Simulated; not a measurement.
# Au2Si2Sr, a composed functional: a self-consistent calculation at fixed positions

Program: an electronic-structure code (development build), plane waves with its own PAW datasets. The cell is a known structure type with other elements put in, at an estimated volume. It was generated, and needn't be a real material.

## Input

Lengths are in Å, energies in eV and positions fractional. Keys for the starting density, mixing and convergence are left out.

```yaml
crystal:
  lattice:
    - [0.0, 4.345674, 0.0]
    - [4.345674, 0.0, 0.0]
    - [2.172837, 2.172837, -5.173422]
  atoms:
    - { symbol: Au, position: [0.75, 0.25, 0.5] }
    - { symbol: Au, position: [0.25, 0.75, 0.5] }
    - { symbol: Si, position: [0.379, 0.379, 0.242] }
    - { symbol: Si, position: [0.621, 0.621, 0.758] }
    - { symbol: Sr, position: [0.0, 0.0, 0.0] }
kpoints:
  mp_grid: { grid: [5, 5, 4], shift: [0.0, 0.0, 0.5] }
magnetization:
  spin_polarized: false
scf:
  occupations: { method: fermi_dirac, width: 0.0443 }
  lower_state_search: "off"
hamiltonian:
  pseudopotentials: { kind: paw }
  xc:
    exchange: { pbe: { weight: 1.0, kappa: 0.572, mu: 0.2677 } }
    correlation: lyp
basis:
  ecutwfc: 420
```

## Result

- Free energy: -31238.8027 eV per cell, -6247.7605 eV per atom (its zero depends on the PAW datasets)
- Energy extrapolated to zero smearing: -31238.7952 eV per cell
- Valence electrons: 56
- k-points at the start of the run: 30
- Spin: not polarised

Electrons near each atom are the smooth valence density's integral over a sphere (radii in Å: Au 1.40, Si 1.40, Sr 1.40). The spheres may overlap, only waves up to 11 Å⁻¹ are summed, and the values aren't ionic charges.

| Atom | Electrons |
|---|---|
| Au 1 | 18.05 |
| Au 2 | 18.05 |
| Si 3 | 3.51 |
| Si 4 | 3.51 |
| Sr 5 | 8.10 |

Long-wave Fourier components of the smooth valence density, as its integral over the cell times exp(-iG·r), in electrons:

| h k l | d, Å | Re | Im |
|---|---|---|---|
| 0 0 1 | 5.173 | -24.3 | 0.00 |
| 0 1 0 | 4.007 | 3.27 | 0.00 |
| 0 1 1 | 4.007 | 3.27 | 0.00 |
| 1 0 0 | 4.007 | 3.27 | 0.00 |
| 1 0 1 | 4.007 | 3.27 | 0.00 |
| 1 1 1 | 3.073 | -16.9 | 0.00 |
| 1 -1 0 | 3.073 | -16.9 | 0.00 |
| 0 1 2 | 2.701 | 4.98 | 0.00 |
| 0 1 -1 | 2.701 | 4.98 | 0.00 |
| 1 0 2 | 2.701 | 4.98 | 0.00 |
| 1 0 -1 | 2.701 | 4.98 | 0.00 |
| 1 1 0 | 2.642 | 24.7 | 0.00 |
| 1 1 2 | 2.642 | 24.7 | 0.00 |
| 1 -1 1 | 2.642 | 24.7 | 0.00 |

This state isn't known to be the ground state.
